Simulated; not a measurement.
# Hg4S2O8, a composed functional: a self-consistent calculation at fixed positions

Program: an electronic-structure code (development build), plane waves with its own PAW datasets. The cell matches entry 2239823 of the Crystallography Open Database, at 0.994 times its volume per atom.

## Input

Lengths are in Å, energies in eV and positions fractional. Keys for the starting density, mixing and convergence are left out.

```yaml
crystal:
  lattice:
    - [6.26490004, 0.0, 0.0]
    - [0.0, 4.42039195, 0.0]
    - [-0.24678941, 0.0, 8.33969968]
  atoms:
    - { symbol: Hg, position: [0.19318, 0.05289, 0.97966] }
    - { symbol: Hg, position: [0.80682, 0.05289, 0.52034] }
    - { symbol: Hg, position: [0.80682, 0.94711, 0.02034] }
    - { symbol: Hg, position: [0.19318, 0.94711, 0.47966] }
    - { symbol: S, position: [0.5, 0.5674, 0.25] }
    - { symbol: S, position: [0.5, 0.4326, 0.75] }
    - { symbol: O, position: [0.6943, 0.3901, 0.2586] }
    - { symbol: O, position: [0.3057, 0.3901, 0.2414] }
    - { symbol: O, position: [0.3057, 0.6099, 0.7414] }
    - { symbol: O, position: [0.6943, 0.6099, 0.7586] }
    - { symbol: O, position: [0.5038, 0.772, 0.1058] }
    - { symbol: O, position: [0.4962, 0.772, 0.3942] }
    - { symbol: O, position: [0.4962, 0.228, 0.8942] }
    - { symbol: O, position: [0.5038, 0.228, 0.6058] }
kpoints:
  mp_grid: { grid: [3, 4, 2], shift: [0.5, 0.0, 0.0] }
magnetization:
  spin_polarized: false
scf:
  occupations: { method: fermi_dirac, width: 0.0472 }
  lower_state_search: "off"
hamiltonian:
  pseudopotentials: { kind: paw }
  xc: { exchange: r2scan, correlation: pbesol }
basis:
  ecutwfc: 500
```

## Result

- Free energy: -61738.2488 eV per cell, -4409.8749 eV per atom (its zero depends on the PAW datasets)
- Energy extrapolated to zero smearing: -61738.2488 eV per cell
- Valence electrons: 140
- k-points at the start of the run: 12
- Spin: not polarised

Electrons near each atom are the smooth valence density's integral over a sphere (radii in Å: Hg 1.40, S 1.32, O 0.95). The spheres may overlap, only waves up to 11 Å⁻¹ are summed, and the values aren't ionic charges.

| Atom | Electrons |
|---|---|
| Hg 1 | 18.54 |
| Hg 2 | 18.54 |
| Hg 3 | 18.54 |
| Hg 4 | 18.54 |
| S 5 | 10.19 |
| S 6 | 10.19 |
| O 7 | 6.00 |
| O 8 | 6.00 |
| O 9 | 6.00 |
| O 10 | 6.00 |
| O 11 | 5.98 |
| O 12 | 5.98 |
| O 13 | 5.98 |
| O 14 | 5.98 |

Long-wave Fourier components of the smooth valence density, as its integral over the cell times exp(-iG·r), in electrons:

| h k l | d, Å | Re | Im |
|---|---|---|---|
| 1 0 0 | 6.262 | -14.8 | 0.00 |
| 0 1 0 | 4.420 | 39.4 | 0.00 |
| 0 0 2 | 4.170 | 36.7 | 0.00 |
| 0 1 1 | 3.906 | 4.42 | 0.00 |
| 0 1 -1 | 3.906 | -4.42 | 0.00 |
| 1 1 0 | 3.611 | 27.0 | 0.00 |
| 1 -1 0 | 3.611 | 27.0 | 0.00 |
| 1 0 -2 | 3.519 | 15.3 | 0.00 |
| 1 0 2 | 3.424 | 37.9 | 0.00 |
| 1 1 -1 | 3.335 | -8.49 | 0.00 |
| 1 -1 -1 | 3.335 | 8.49 | 0.00 |
| 1 1 1 | 3.293 | -25.8 | 0.00 |
| 1 -1 1 | 3.293 | 25.8 | 0.00 |
| 2 0 0 | 3.131 | -29.5 | 0.00 |

This state isn't known to be the ground state.
